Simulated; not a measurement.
# K2Al2Si2O8, a composed functional: a self-consistent calculation at fixed positions

Program: an electronic-structure code (development build), plane waves with its own PAW datasets. The cell matches entry 9009434 of the Crystallography Open Database, at 0.981 times its volume per atom.

## Input

Lengths are in Å, energies in eV and positions fractional. Keys for the starting density, mixing and convergence are left out.

```yaml
crystal:
  lattice:
    - [5.128123, 0.0, 0.0]
    - [-2.564062, 4.441088, 0.0]
    - [0.0, 0.0, 8.637624]
  atoms:
    - { symbol: K, position: [0.0, 0.0, 0.2435] }
    - { symbol: K, position: [0.0, 0.0, 0.7435] }
    - { symbol: Al, position: [0.33333, 0.66667, 0.0486] }
    - { symbol: Al, position: [0.66666, 0.33333, 0.5486] }
    - { symbol: Si, position: [0.33333, 0.66667, 0.43] }
    - { symbol: Si, position: [0.66666, 0.33333, 0.93] }
    - { symbol: O, position: [0.3831, 0.9864, 0.4895] }
    - { symbol: O, position: [0.3967, 0.3831, 0.9895] }
    - { symbol: O, position: [0.0136, 0.3967, 0.4895] }
    - { symbol: O, position: [0.6169, 0.0136, 0.9895] }
    - { symbol: O, position: [0.6033, 0.6169, 0.4895] }
    - { symbol: O, position: [0.9864, 0.6033, 0.9895] }
    - { symbol: O, position: [0.33333, 0.66667, 0.25] }
    - { symbol: O, position: [0.66666, 0.33333, 0.75] }
kpoints:
  mp_grid: { grid: [4, 4, 2], shift: [0.0, 0.0, 0.0] }
magnetization:
  spin_polarized: false
scf:
  occupations: { method: gaussian, width: 0.0229 }
  lower_state_search: "off"
hamiltonian:
  pseudopotentials: { kind: paw }
  xc:
    exchange: { pbe: { weight: 1.0, kappa: 0.973, mu: 0.2366 } }
    correlation: lda
basis:
  ecutwfc: 420
```

## Result

- Free energy: -10183.4427 eV per cell, -727.3888 eV per atom (its zero depends on the PAW datasets)
- Energy extrapolated to zero smearing: -10183.4427 eV per cell
- Valence electrons: 80
- k-points at the start of the run: 8
- Spin: not polarised

Electrons near each atom are the smooth valence density's integral over a sphere (radii in Å: K 1.40, Al 1.40, Si 1.40, O 0.95). The spheres may overlap, only waves up to 11 Å⁻¹ are summed, and the values aren't ionic charges.

| Atom | Electrons |
|---|---|
| K 1 | 7.85 |
| K 2 | 7.85 |
| Al 3 | 4.83 |
| Al 4 | 4.83 |
| Si 5 | 7.83 |
| Si 6 | 7.83 |
| O 7 | 5.98 |
| O 8 | 5.98 |
| O 9 | 5.98 |
| O 10 | 5.98 |
| O 11 | 5.98 |
| O 12 | 5.98 |
| O 13 | 6.02 |
| O 14 | 6.02 |

Long-wave Fourier components of the smooth valence density, as its integral over the cell times exp(-iG·r), in electrons:

| h k l | d, Å | Re | Im |
|---|---|---|---|
| 0 1 0 | 4.441 | -1.27 | 0.00 |
| 1 0 0 | 4.441 | -1.27 | 0.00 |
| 1 -1 0 | 4.441 | -1.27 | 0.00 |
| 0 0 2 | 4.319 | 12.7 | 4.77 |
| 0 1 1 | 3.950 | 11.0 | -2.54 |
| 0 1 -1 | 3.950 | -11.0 | -2.54 |
| 1 0 1 | 3.950 | -11.0 | 2.54 |
| 1 0 -1 | 3.950 | 11.0 | 2.54 |
| 1 -1 1 | 3.950 | 11.0 | -2.54 |
| 1 -1 -1 | 3.950 | -11.0 | -2.54 |
| 0 1 2 | 3.096 | -11.7 | -1.99 |
| 0 1 -2 | 3.096 | -11.7 | 1.99 |
| 1 0 2 | 3.096 | -11.7 | -1.99 |
| 1 0 -2 | 3.096 | -11.7 | 1.99 |

This state isn't known to be the ground state.
